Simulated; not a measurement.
# PdNd2I4, PBE: a self-consistent calculation at fixed positions

Program: an electronic-structure code (development build), plane waves with its own PAW datasets. The cell is a known structure type with other elements put in, then strained and with its atoms displaced. It was generated, and needn't be a real material.

## Input

Lengths are in Å, energies in eV and positions fractional. Keys for the starting density, mixing and convergence are left out.

```yaml
crystal:
  lattice:
    - [0.016779, 6.496684, -0.003762]
    - [6.622477, 0.016779, 0.011495]
    - [3.308134, 3.260493, -6.587126]
  atoms:
    - { symbol: Pd, position: [0.944553, 0.974271, 0.080547] }
    - { symbol: Nd, position: [0.495119, 0.469005, 0.035385] }
    - { symbol: I, position: [0.361461, 0.382078, 0.743527] }
    - { symbol: I, position: [0.614911, 0.090457, 0.286249] }
    - { symbol: I, position: [0.873607, 0.852748, 0.745049] }
    - { symbol: I, position: [0.132733, 0.626838, 0.268709] }
    - { symbol: Nd, position: [0.732272, 0.241579, 0.518788] }
kpoints:
  mp_grid: { grid: [3, 3, 3], shift: [0.5, 0.5, 0.0] }
magnetization:
  spin_polarized: false
scf:
  occupations: { method: fermi_dirac }
hamiltonian:
  pseudopotentials: { kind: paw }
  xc: pbe
total_charge: 1
basis:
  ecutwfc: 420
```

## Result

- Free energy: -51695.5524 eV per cell, -7385.0789 eV per atom (its zero depends on the PAW datasets)
- Energy extrapolated to zero smearing: -51694.8288 eV per cell
- Valence electrons: 113
- k-points at the start of the run: 14
- Spin: not polarised

Electrons near each atom are the smooth valence density's integral over a sphere (radii in Å: Pd 1.40, Nd 1.40, I 1.40). The spheres may overlap, only waves up to 11 Å⁻¹ are summed, and the values aren't ionic charges.

| Atom | Electrons |
|---|---|
| Pd 1 | 17.18 |
| Nd 2 | 11.60 |
| I 3 | 15.15 |
| I 4 | 15.29 |
| I 5 | 15.16 |
| I 6 | 15.17 |
| Nd 7 | 11.66 |

Long-wave Fourier components of the smooth valence density, as its integral over the cell times exp(-iG·r), in electrons:

| h k l | d, Å | Re | Im |
|---|---|---|---|
| 0 0 1 | 6.591 | 7.84 | -8.63 |
| 0 1 0 | 5.926 | 5.69 | -6.13 |
| 0 1 1 | 5.909 | 4.26 | 2.62 |
| 1 0 1 | 5.830 | 5.75 | -10.4 |
| 1 0 0 | 5.825 | 2.52 | 14.1 |
| 1 1 1 | 4.649 | 14.9 | -5.56 |
| 1 -1 0 | 4.626 | 14.5 | 3.17 |
| 1 1 0 | 3.802 | 23.5 | 57.6 |
| 1 1 2 | 3.796 | 26.9 | -56.2 |
| 1 -1 1 | 3.792 | 34.6 | 39.1 |
| 1 -1 -1 | 3.780 | 28.0 | -37.2 |
| 0 1 -1 | 3.667 | -0.15 | 16.6 |
| 0 1 2 | 3.655 | 0.94 | -17.2 |
| 1 0 2 | 3.642 | 2.08 | 3.22 |

This state isn't known to be the ground state.
